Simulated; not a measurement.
# S8Rh2In4, a composed functional: a self-consistent calculation at fixed positions

Program: an electronic-structure code (development build), plane waves with its own PAW datasets. The cell is a known structure type with other elements put in, at an estimated volume. It was generated, and needn't be a real material.

## Input

Lengths are in Å, energies in eV and positions fractional. Keys for the starting density, mixing and convergence are left out.

```yaml
crystal:
  lattice:
    - [3.821599, 0.0, 0.0]
    - [-1.910799, 3.309603, 0.0]
    - [-1.910799, 1.103198, 24.407544]
  atoms:
    - { symbol: S, position: [0.0804, 0.9196, 0.2412] }
    - { symbol: S, position: [0.7097, 0.2903, 0.129] }
    - { symbol: Rh, position: [0.5093, 0.4907, 0.528] }
    - { symbol: S, position: [0.9137, 0.0863, 0.741] }
    - { symbol: S, position: [0.5429, 0.4571, 0.6288] }
    - { symbol: S, position: [0.6259, 0.3741, 0.8778] }
    - { symbol: In, position: [0.1128, 0.8872, 0.3384] }
    - { symbol: In, position: [0.2271, 0.7729, 0.6813] }
    - { symbol: S, position: [0.1653, 0.8347, 0.4959] }
    - { symbol: In, position: [0.9472, 0.0528, 0.8415] }
    - { symbol: In, position: [0.3943, 0.6057, 0.183] }
    - { symbol: S, position: [0.4579, 0.5421, 0.3738] }
    - { symbol: S, position: [0.0, 0.0, 0.0] }
    - { symbol: Rh, position: [0.6773, 0.3227, 0.0318] }
kpoints:
  mp_grid: { grid: [5, 5, 1], shift: [0.0, 0.0, 0.5] }
magnetization:
  spin_polarized: false
scf:
  occupations: { method: fermi_dirac, width: 0.0313 }
  lower_state_search: "off"
hamiltonian:
  pseudopotentials: { kind: paw }
  xc: { exchange: { b88: 0.41, rpw86: 0.59 }, correlation: pbesol }
basis:
  ecutwfc: 420
```

## Result

- Free energy: -42783.8247 eV per cell, -3055.9875 eV per atom (its zero depends on the PAW datasets)
- Energy extrapolated to zero smearing: -42783.8096 eV per cell
- Valence electrons: 134
- k-points at the start of the run: 9
- Spin: not polarised

Electrons near each atom are the smooth valence density's integral over a sphere (radii in Å: S 1.32, Rh 1.40, In 1.40). The spheres may overlap, only waves up to 11 Å⁻¹ are summed, and the values aren't ionic charges.

| Atom | Electrons |
|---|---|
| S 1 | 5.47 |
| S 2 | 5.45 |
| Rh 3 | 16.21 |
| S 4 | 5.41 |
| S 5 | 5.43 |
| S 6 | 5.50 |
| In 7 | 11.78 |
| In 8 | 11.50 |
| S 9 | 5.39 |
| In 10 | 11.72 |
| In 11 | 11.50 |
| S 12 | 5.52 |
| S 13 | 5.40 |
| Rh 14 | 16.26 |

Long-wave Fourier components of the smooth valence density, as its integral over the cell times exp(-iG·r), in electrons:

| h k l | d, Å | Re | Im |
|---|---|---|---|
| 0 0 1 | 24.407 | 0.10 | -0.85 |
| 0 0 2 | 12.204 | 3.34 | -9.38 |
| 0 0 3 | 8.136 | -0.09 | -0.05 |
| 0 0 4 | 6.102 | 4.88 | -11.6 |
| 0 0 5 | 4.881 | -2.34 | -1.89 |
| 0 0 6 | 4.068 | 45.7 | -40.0 |
| 0 0 7 | 3.487 | -2.06 | -2.24 |
| 0 1 0 | 3.306 | -6.98 | 2.03 |
| 1 0 0 | 3.306 | -6.98 | -2.03 |
| 1 -1 -1 | 3.306 | -6.99 | 2.01 |
| 1 0 -1 | 3.296 | 13.5 | 15.0 |
| 0 1 1 | 3.296 | 13.5 | -15.0 |
| 1 -1 0 | 3.296 | 13.5 | -15.0 |
| 1 0 1 | 3.257 | 1.84 | 26.8 |

This state isn't known to be the ground state.
